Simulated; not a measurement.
# BaHoNiO5, a composed functional: a self-consistent calculation at fixed positions

Program: an electronic-structure code (development build), plane waves with its own PAW datasets. The cell is a crystal's, with a point defect. It was generated, and needn't be a real material.

## Input

Lengths are in Å, energies in eV and positions fractional. Keys for the starting density, mixing and convergence are left out.

```yaml
crystal:
  lattice:
    - [0.068032, 5.872932, -0.069293]
    - [3.733989, 0.044477, -0.002253]
    - [1.904406, 3.026969, -5.731468]
  atoms:
    - { symbol: Ba, position: [0.025116, 0.982753, 0.978275] }
    - { symbol: Ho, position: [0.271832, 0.768982, 0.412504] }
    - { symbol: Ni, position: [0.473715, 0.456475, 0.027976] }
    - { symbol: O, position: [0.105295, 0.351592, 0.305959] }
    - { symbol: O, position: [0.594137, 0.385314, 0.289232] }
    - { symbol: O, position: [0.89881, 0.692329, 0.704369] }
    - { symbol: O, position: [0.407215, 0.677659, 0.670959] }
    - { symbol: O, position: [0.49996, 0.977939, 0.990439] }
kpoints:
  mp_grid: { grid: [4, 5, 3], shift: [0.0, 0.5, 0.0] }
magnetization:
  spin_polarized: false
scf:
  occupations: { method: fermi_dirac }
  lower_state_search: "off"
hamiltonian:
  pseudopotentials: { kind: paw }
  xc: { exchange: { rpw86: 0.39, b88: 0.61 }, correlation: lda }
basis:
  ecutwfc: 420
```

## Result

- Free energy: -26267.4380 eV per cell, -3283.4298 eV per atom (its zero depends on the PAW datasets)
- Energy extrapolated to zero smearing: -26267.0912 eV per cell
- Valence electrons: 79
- k-points at the start of the run: 31
- Spin: not polarised

Electrons near each atom are the smooth valence density's integral over a sphere (radii in Å: Ba 1.40, Ho 1.40, Ni 1.38, O 0.95). The spheres may overlap, only waves up to 11 Å⁻¹ are summed, and the values aren't ionic charges.

| Atom | Electrons |
|---|---|
| Ba 1 | 7.37 |
| Ho 2 | 19.10 |
| Ni 3 | 17.84 |
| O 4 | 5.56 |
| O 5 | 5.48 |
| O 6 | 5.50 |
| O 7 | 5.47 |
| O 8 | 5.65 |

Long-wave Fourier components of the smooth valence density, as its integral over the cell times exp(-iG·r), in electrons:

| h k l | d, Å | Re | Im |
|---|---|---|---|
| 0 0 1 | 5.694 | 5.57 | -11.3 |
| 1 0 1 | 5.269 | -22.1 | 17.2 |
| 1 0 0 | 5.168 | -17.6 | -20.9 |
| 0 1 1 | 3.548 | -10.6 | -11.4 |
| 0 1 0 | 3.547 | -13.2 | 13.9 |
| 1 0 2 | 3.223 | -3.17 | -4.76 |
| 1 1 1 | 3.184 | -2.31 | -0.84 |
| 1 0 -1 | 3.154 | -3.97 | 5.58 |
| 1 -1 0 | 3.117 | 0.55 | -1.28 |
| 2 0 1 | 2.935 | 16.0 | 4.86 |
| 0 0 2 | 2.847 | 12.4 | 7.22 |
| 1 1 2 | 2.795 | 20.6 | 8.06 |
| 1 1 0 | 2.763 | 23.0 | 1.17 |
| 1 -1 1 | 2.748 | 21.9 | 0.86 |

This state isn't known to be the ground state.
